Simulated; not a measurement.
# NdPd2, PBE: a self-consistent calculation at fixed positions

Program: an electronic-structure code (development build), plane waves with its own PAW datasets. The cell matches entry 1542014 of the Crystallography Open Database, at 1.048 times its volume per atom.

## Input

Lengths are in Å, energies in eV and positions fractional. Keys for the starting density, mixing and convergence are left out.

```yaml
crystal:
  lattice:
    - [-2.09474062, 2.09474062, 5.01742189]
    - [2.09474062, -2.09474062, 5.01742189]
    - [2.09474062, 2.09474062, -5.01742189]
  atoms:
    - { symbol: Nd, position: [0.0, 0.0, 0.0] }
    - { symbol: Pd, position: [0.75, 0.25, 0.5] }
    - { symbol: Pd, position: [0.25, 0.75, 0.5] }
kpoints:
  mp_grid: { grid: [5, 5, 6], shift: [0.0, 0.0, 0.0] }
magnetization:
  spin_polarized: true
scf:
  occupations: { method: gaussian, width: 0.0496 }
hamiltonian:
  pseudopotentials: { kind: paw }
  xc: pbe
basis:
  ecutwfc: 420
```

## Result

- Free energy: -21277.3361 eV per cell, -7092.4454 eV per atom (its zero depends on the PAW datasets)
- Energy extrapolated to zero smearing: -21277.3302 eV per cell
- Valence electrons: 50
- k-points at the start of the run: 76 (the crystal's symmetry wasn't imposed)
- Spin: collinear
- Total spin moment of the cell: about 3.6 μB

Electrons near each atom are the smooth valence density's integral over a sphere (radii in Å: Nd 1.40, Pd 1.40). The spheres may overlap, only waves up to 11 Å⁻¹ are summed, and the values aren't ionic charges. The spin moments are the program's own, from other spheres that don't overlap.

| Atom | Electrons | Spin moment, μB |
|---|---|---|
| Nd 1 | 11.43 | 3.45 |
| Pd 2 | 17.07 | -0.04 |
| Pd 3 | 17.07 | -0.04 |

Long-wave Fourier components of the smooth valence density, as its integral over the cell times exp(-iG·r), in electrons:

| h k l | d, Å | Re | Im |
|---|---|---|---|
| 1 1 -1 | 5.017 | -20.6 | 0.00 |
| 0 1 0 | 3.866 | 8.49 | 0.00 |
| 0 1 -1 | 3.866 | 8.49 | 0.00 |
| 1 0 0 | 3.866 | 8.49 | 0.00 |
| 1 0 -1 | 3.866 | 8.49 | 0.00 |
| 0 0 1 | 2.962 | -16.4 | 0.00 |
| 1 -1 0 | 2.962 | -16.4 | 0.00 |
| 1 2 -2 | 2.614 | 5.49 | 0.00 |
| 1 2 -1 | 2.614 | 5.49 | 0.00 |
| 2 1 -2 | 2.614 | 5.49 | 0.00 |
| 2 1 -1 | 2.614 | 5.49 | 0.00 |
| 0 2 -1 | 2.551 | 25.4 | 0.00 |
| 1 1 0 | 2.551 | 25.4 | 0.00 |
| 1 1 -2 | 2.551 | 25.4 | 0.00 |

This state isn't known to be the ground state. An open f shell has many self-consistent states, and a run often ends in a higher one.
